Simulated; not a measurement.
# Ho2NiO4, PBE: a self-consistent calculation at fixed positions

Program: an electronic-structure code (development build), plane waves with its own PAW datasets. The cell is a known structure type with other elements put in, then strained and with its atoms displaced. It was generated, and needn't be a real material.

## Input

Lengths are in Å, energies in eV and positions fractional. Keys for the starting density, mixing and convergence are left out.

```yaml
crystal:
  lattice:
    - [0.086361, 3.968172, -0.048818]
    - [3.794241, 0.086361, 0.039386]
    - [1.879589, 2.102516, -6.100676]
  atoms:
    - { symbol: Ho, position: [0.343983, 0.333066, 0.302429] }
    - { symbol: Ho, position: [0.639339, 0.646037, 0.714379] }
    - { symbol: Ni, position: [0.015872, 0.021794, 0.00539] }
    - { symbol: O, position: [0.488531, 0.002441, 0.991636] }
    - { symbol: O, position: [0.024136, 0.524394, 0.985354] }
    - { symbol: O, position: [0.761913, 0.263909, 0.481994] }
    - { symbol: O, position: [0.26977, 0.73725, 0.519151] }
kpoints:
  mp_grid: { grid: [5, 5, 3], shift: [0.0, 0.5, 0.0] }
magnetization:
  spin_polarized: false
scf:
  occupations: { method: fermi_dirac }
  lower_state_search: "off"
hamiltonian:
  pseudopotentials: { kind: paw }
  xc: pbe
basis:
  ecutwfc: 420
```

## Result

- Free energy: -30749.7053 eV per cell, -4392.8150 eV per atom (its zero depends on the PAW datasets)
- Energy extrapolated to zero smearing: -30749.0542 eV per cell
- Valence electrons: 84
- k-points at the start of the run: 38
- Spin: not polarised

Electrons near each atom are the smooth valence density's integral over a sphere (radii in Å: Ho 1.40, Ni 1.38, O 0.95). The spheres may overlap, only waves up to 11 Å⁻¹ are summed, and the values aren't ionic charges.

| Atom | Electrons |
|---|---|
| Ho 1 | 18.95 |
| Ho 2 | 18.93 |
| Ni 3 | 18.14 |
| O 4 | 5.64 |
| O 5 | 5.65 |
| O 6 | 5.65 |
| O 7 | 5.65 |

Long-wave Fourier components of the smooth valence density, as its integral over the cell times exp(-iG·r), in electrons:

| h k l | d, Å | Re | Im |
|---|---|---|---|
| 0 0 1 | 6.093 | 6.44 | 0.82 |
| 1 0 1 | 3.798 | -2.65 | -3.06 |
| 1 0 0 | 3.742 | -4.06 | -3.53 |
| 0 1 0 | 3.642 | -3.12 | -2.41 |
| 0 1 1 | 3.598 | -5.61 | -2.25 |
| 0 0 2 | 3.047 | 8.23 | 2.79 |
| 1 0 2 | 2.874 | 35.3 | -3.91 |
| 1 1 1 | 2.803 | 21.3 | -0.47 |
| 1 0 -1 | 2.802 | 36.0 | 0.63 |
| 0 1 -1 | 2.801 | 39.2 | 2.32 |
| 0 1 2 | 2.743 | 36.9 | -3.32 |
| 1 -1 0 | 2.680 | 21.2 | 0.58 |
| 1 1 2 | 2.549 | 6.84 | -4.85 |
| 1 1 0 | 2.545 | 4.38 | -3.73 |

This state isn't known to be the ground state.
